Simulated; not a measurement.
# Se2Na2Y2, PBE: a self-consistent calculation at fixed positions

Program: an electronic-structure code (development build), plane waves with its own PAW datasets. The cell is a known structure type with other elements put in, at an estimated volume. It was generated, and needn't be a real material.

## Input

Lengths are in Å, energies in eV and positions fractional. Keys for the starting density, mixing and convergence are left out.

```yaml
crystal:
  lattice:
    - [4.59447, 0.0, 0.0]
    - [0.0, 4.59447, 0.0]
    - [0.0, 0.0, 7.48686]
  atoms:
    - { symbol: Se, position: [0.25, 0.25, 0.21] }
    - { symbol: Se, position: [0.75, 0.75, 0.79] }
    - { symbol: Na, position: [0.75, 0.25, 0.0] }
    - { symbol: Na, position: [0.25, 0.75, 0.0] }
    - { symbol: "Y", position: [0.25, 0.25, 0.65] }
    - { symbol: "Y", position: [0.75, 0.75, 0.35] }
kpoints:
  mp_grid: { grid: [4, 4, 3], shift: [0.0, 0.0, 0.5] }
magnetization:
  spin_polarized: false
scf:
  occupations: { method: fermi_dirac, width: 0.0364 }
  lower_state_search: "off"
hamiltonian:
  pseudopotentials: { kind: paw }
  xc: pbe
basis:
  ecutwfc: 420
```

## Result

- Free energy: -21611.7415 eV per cell, -3601.9569 eV per atom (its zero depends on the PAW datasets)
- Energy extrapolated to zero smearing: -21611.7288 eV per cell
- Valence electrons: 72
- k-points at the start of the run: 12
- Spin: not polarised

Electrons near each atom are the smooth valence density's integral over a sphere (radii in Å: Se 1.40, Na 1.40, Y 1.40). The spheres may overlap, only waves up to 11 Å⁻¹ are summed, and the values aren't ionic charges.

| Atom | Electrons |
|---|---|
| Se 1 | 14.98 |
| Se 2 | 14.98 |
| Na 3 | 8.48 |
| Na 4 | 8.48 |
| Y 5 | 8.70 |
| Y 6 | 8.70 |

Long-wave Fourier components of the smooth valence density, as its integral over the cell times exp(-iG·r), in electrons:

| h k l | d, Å | Re | Im |
|---|---|---|---|
| 0 0 1 | 7.487 | 13.0 | 0.00 |
| 0 1 1 | 3.916 | -13.7 | 0.00 |
| 0 1 -1 | 3.916 | 13.7 | 0.00 |
| 1 0 1 | 3.916 | -13.7 | 0.00 |
| 1 0 -1 | 3.916 | 13.7 | 0.00 |
| 0 0 2 | 3.743 | -10.8 | 0.00 |
| 1 1 0 | 3.249 | -20.3 | 0.00 |
| 1 -1 0 | 3.249 | 20.3 | 0.00 |
| 1 1 1 | 2.980 | 13.8 | 0.00 |
| 1 1 -1 | 2.980 | 13.8 | 0.00 |
| 1 -1 1 | 2.980 | -13.8 | 0.00 |
| 1 -1 -1 | 2.980 | -13.8 | 0.00 |
| 0 1 2 | 2.902 | -19.9 | 0.00 |
| 0 1 -2 | 2.902 | 19.9 | 0.00 |

This state isn't known to be the ground state.
